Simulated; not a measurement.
# Fe2Nb2S8, PBE: a self-consistent calculation at fixed positions

Program: an electronic-structure code (development build), plane waves with its own PAW datasets. The cell is a known structure type with other elements put in, then strained and with its atoms displaced. It was generated, and needn't be a real material.

## Input

Lengths are in Å, energies in eV and positions fractional. Keys for the starting density, mixing and convergence are left out.

```yaml
crystal:
  lattice:
    - [6.216775, -0.028379, -0.115545]
    - [-0.031875, 7.037766, -0.077762]
    - [-0.11338, -0.064282, 5.855638]
  atoms:
    - { symbol: Fe, position: [0.256828, 0.669449, 0.501249] }
    - { symbol: Fe, position: [0.765796, 0.324345, 0.538702] }
    - { symbol: Nb, position: [0.28258, 0.171931, 0.02143] }
    - { symbol: Nb, position: [0.739676, 0.826628, 0.9686] }
    - { symbol: S, position: [0.869076, 0.122515, 0.722603] }
    - { symbol: S, position: [0.5512, 0.13145, 0.264347] }
    - { symbol: S, position: [0.093773, 0.910798, 0.268713] }
    - { symbol: S, position: [0.393314, 0.861417, 0.811107] }
    - { symbol: S, position: [0.456844, 0.368102, 0.717355] }
    - { symbol: S, position: [0.134277, 0.396169, 0.209748] }
    - { symbol: S, position: [0.637412, 0.615843, 0.307904] }
    - { symbol: S, position: [0.901266, 0.60085, 0.73093] }
kpoints:
  mp_grid: { grid: [3, 3, 3], shift: [0.0, 0.0, 0.5] }
magnetization:
  spin_polarized: false
scf:
  occupations: { method: fermi_dirac }
  lower_state_search: "off"
hamiltonian:
  pseudopotentials: { kind: paw }
  xc: pbe
basis:
  ecutwfc: 420
```

## Result

- Free energy: -25283.6277 eV per cell, -2106.9690 eV per atom (its zero depends on the PAW datasets)
- Energy extrapolated to zero smearing: -25283.4069 eV per cell
- Valence electrons: 106
- k-points at the start of the run: 14
- Spin: not polarised

Electrons near each atom are the smooth valence density's integral over a sphere (radii in Å: Fe 1.40, Nb 1.40, S 1.32). The spheres may overlap, only waves up to 11 Å⁻¹ are summed, and the values aren't ionic charges.

| Atom | Electrons |
|---|---|
| Fe 1 | 15.22 |
| Fe 2 | 16.17 |
| Nb 3 | 11.61 |
| Nb 4 | 11.18 |
| S 5 | 5.57 |
| S 6 | 5.41 |
| S 7 | 5.17 |
| S 8 | 5.39 |
| S 9 | 5.24 |
| S 10 | 5.40 |
| S 11 | 5.12 |
| S 12 | 5.29 |

Long-wave Fourier components of the smooth valence density, as its integral over the cell times exp(-iG·r), in electrons:

| h k l | d, Å | Re | Im |
|---|---|---|---|
| 0 1 0 | 7.036 | -4.11 | -1.36 |
| 1 0 0 | 6.213 | -3.94 | 1.08 |
| 0 0 1 | 5.851 | -9.59 | 4.10 |
| 1 -1 0 | 4.680 | -8.89 | -2.46 |
| 1 1 0 | 4.635 | 5.92 | 0.06 |
| 0 1 -1 | 4.549 | 22.2 | 2.37 |
| 0 1 1 | 4.450 | 21.6 | -1.92 |
| 1 0 -1 | 4.343 | 6.19 | -2.67 |
| 1 0 1 | 4.181 | -11.7 | -2.67 |
| 1 1 -1 | 3.712 | -39.3 | -3.98 |
| 1 -1 -1 | 3.680 | 33.4 | 4.03 |
| 1 -1 1 | 3.630 | 30.3 | -6.49 |
| 1 1 1 | 3.559 | -36.3 | 5.91 |
| 0 2 0 | 3.518 | -20.2 | -0.88 |

This state isn't known to be the ground state.
